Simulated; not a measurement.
# Pb2Ti2O6, PBE +U: a self-consistent calculation at fixed positions

Program: an electronic-structure code (development build), plane waves with its own PAW datasets. The cell matches entry 2107527 of the Crystallography Open Database, at 1.035 times its volume per atom.

## Input

Lengths are in Å, energies in eV and positions fractional. Keys for the starting density, mixing and convergence are left out.

```yaml
crystal:
  lattice:
    - [3.99241353, 3.99241353, 0.0]
    - [0.0, 3.99241353, 4.07221325]
    - [3.99241353, 0.0, 4.07221325]
  atoms:
    - { symbol: Pb, position: [0.0, 0.0, 0.0] }
    - { symbol: Pb, position: [0.5, 0.5, 0.5] }
    - { symbol: Ti, position: [0.2385, 0.2615, 0.2615] }
    - { symbol: Ti, position: [0.7385, 0.7615, 0.7615] }
    - { symbol: O, position: [0.467, 0.033, 0.033] }
    - { symbol: O, position: [0.967, 0.533, 0.533] }
    - { symbol: O, position: [0.4665, 0.5335, 0.0335] }
    - { symbol: O, position: [0.9665, 0.0335, 0.5335] }
    - { symbol: O, position: [0.4665, 0.0335, 0.5335] }
    - { symbol: O, position: [0.9665, 0.5335, 0.0335] }
kpoints:
  mp_grid: { grid: [4, 4, 4], shift: [0.0, 0.0, 0.0] }
magnetization:
  spin_polarized: true
scf:
  occupations: { method: fermi_dirac, width: 0.0366 }
hamiltonian:
  pseudopotentials: { kind: paw }
  xc: pbe
  hubbard:
    projectors: all-electron-ortho-atomic
    sites: [{ species: Ti, l: d, u_eff: 4.06 }]
basis:
  ecutwfc: 420
```

## Result

- Free energy: -32217.8880 eV per cell, -3221.7888 eV per atom (its zero depends on the PAW datasets)
- Energy extrapolated to zero smearing: -32217.8880 eV per cell
- Valence electrons: 88
- k-points at the start of the run: 13
- Spin: collinear, with every site's spin moment under 0.01 μB

Electrons near each atom are the smooth valence density's integral over a sphere (radii in Å: Pb 1.40, Ti 1.40, O 0.95). The spheres may overlap, only waves up to 11 Å⁻¹ are summed, and the values aren't ionic charges.

| Atom | Electrons |
|---|---|
| Pb 1 | 11.78 |
| Pb 2 | 11.78 |
| Ti 3 | 11.60 |
| Ti 4 | 11.60 |
| O 5 | 5.69 |
| O 6 | 5.69 |
| O 7 | 5.69 |
| O 8 | 5.69 |
| O 9 | 5.69 |
| O 10 | 5.69 |

Long-wave Fourier components of the smooth valence density, as its integral over the cell times exp(-iG·r), in electrons:

| h k l | d, Å | Re | Im |
|---|---|---|---|
| 0 1 1 | 4.072 | -7.49 | 6.71 |
| 1 0 1 | 3.992 | -8.57 | 0.00 |
| 1 1 0 | 3.992 | -8.57 | 0.00 |
| 1 0 -1 | 2.851 | 19.6 | -1.58 |
| 1 1 2 | 2.851 | 19.6 | 1.58 |
| 1 2 1 | 2.851 | 19.6 | 1.58 |
| 1 -1 0 | 2.851 | 19.6 | -1.58 |
| 0 1 -1 | 2.823 | 18.7 | 0.00 |
| 2 1 1 | 2.823 | 18.7 | 0.00 |
| 0 0 2 | 2.320 | 19.7 | -7.36 |
| 0 2 0 | 2.320 | 19.7 | -7.36 |
| 2 0 0 | 2.320 | 19.7 | 7.36 |
| 2 2 2 | 2.320 | 19.7 | -7.36 |
| 0 2 2 | 2.036 | 30.6 | -16.7 |

This state isn't known to be the ground state.
